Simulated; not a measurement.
# As3Al6N2, PBE with spin-orbit coupling: a self-consistent calculation at fixed positions

Program: an electronic-structure code (development build), plane waves with its own PAW datasets. The cell is a known structure type with other elements put in, at an estimated volume. It was generated, and needn't be a real material.

## Input

Lengths are in Å, energies in eV and positions fractional. Keys for the starting density, mixing and convergence are left out.

```yaml
crystal:
  lattice:
    - [1.789994, 3.10036, 0.0]
    - [-1.789994, 3.10036, 0.0]
    - [0.0, -2.066903, 14.707194]
  atoms:
    - { symbol: As, position: [0.0, 0.0, 0.0] }
    - { symbol: Al, position: [0.8079, 0.8079, 0.4237] }
    - { symbol: Al, position: [0.1921, 0.1921, 0.5763] }
    - { symbol: Al, position: [0.6909, 0.6909, 0.0727] }
    - { symbol: Al, position: [0.3091, 0.3091, 0.9273] }
    - { symbol: As, position: [0.1346, 0.1346, 0.4038] }
    - { symbol: As, position: [0.8654, 0.8654, 0.5962] }
    - { symbol: Al, position: [0.0843, 0.0843, 0.2529] }
    - { symbol: Al, position: [0.9157, 0.9157, 0.7471] }
    - { symbol: "N", position: [0.7402, 0.7402, 0.2206] }
    - { symbol: "N", position: [0.2598, 0.2598, 0.7794] }
kpoints:
  mp_grid: { grid: [6, 6, 2], shift: [0.0, 0.0, 0.0] }
magnetization:
  noncollinear: true
  spin_orbit: true
scf:
  occupations: { method: fermi_dirac }
hamiltonian:
  pseudopotentials: { kind: paw_fr }
  xc: pbe
basis:
  ecutwfc: 420
```

## Result

- Free energy: -18556.0112 eV per cell, -1686.9101 eV per atom (its zero depends on the PAW datasets)
- Energy extrapolated to zero smearing: -18555.9650 eV per cell
- Valence electrons: 73
- k-points at the start of the run: 26
- Spin: spinor wavefunctions, with every site's spin moment under 0.01 μB

Electrons near each atom are the smooth valence density's integral over a sphere (radii in Å: As 1.40, Al 1.40, N 1.02). The spheres may overlap, only waves up to 11 Å⁻¹ are summed, and the values aren't ionic charges.

| Atom | Electrons |
|---|---|
| As 1 | 14.89 |
| Al 2 | 3.37 |
| Al 3 | 3.37 |
| Al 4 | 2.55 |
| Al 5 | 2.55 |
| As 6 | 15.17 |
| As 7 | 15.17 |
| Al 8 | 2.37 |
| Al 9 | 2.37 |
| N 10 | 4.76 |
| N 11 | 4.76 |

Long-wave Fourier components of the smooth valence density, as its integral over the cell times exp(-iG·r), in electrons:

| h k l | d, Å | Re | Im |
|---|---|---|---|
| 0 0 1 | 14.707 | -7.72 | 0.00 |
| 0 0 2 | 7.354 | 15.8 | 0.00 |
| 0 0 3 | 4.902 | 14.6 | 0.00 |
| 0 0 4 | 3.677 | 0.85 | 0.00 |
| 1 0 0 | 3.093 | 24.5 | 0.00 |
| 1 1 -1 | 3.093 | 24.5 | 0.00 |
| 0 1 0 | 3.093 | 24.5 | 0.00 |
| 1 0 -1 | 3.070 | -0.43 | 0.00 |
| 1 1 0 | 3.070 | -0.44 | 0.00 |
| 0 1 -1 | 3.070 | -0.43 | 0.00 |
| 1 0 1 | 2.985 | -3.27 | 0.00 |
| 0 1 1 | 2.985 | -3.27 | 0.00 |
| 1 1 -2 | 2.985 | -3.27 | 0.00 |
| 0 0 5 | 2.941 | 35.5 | 0.00 |

This state isn't known to be the ground state.
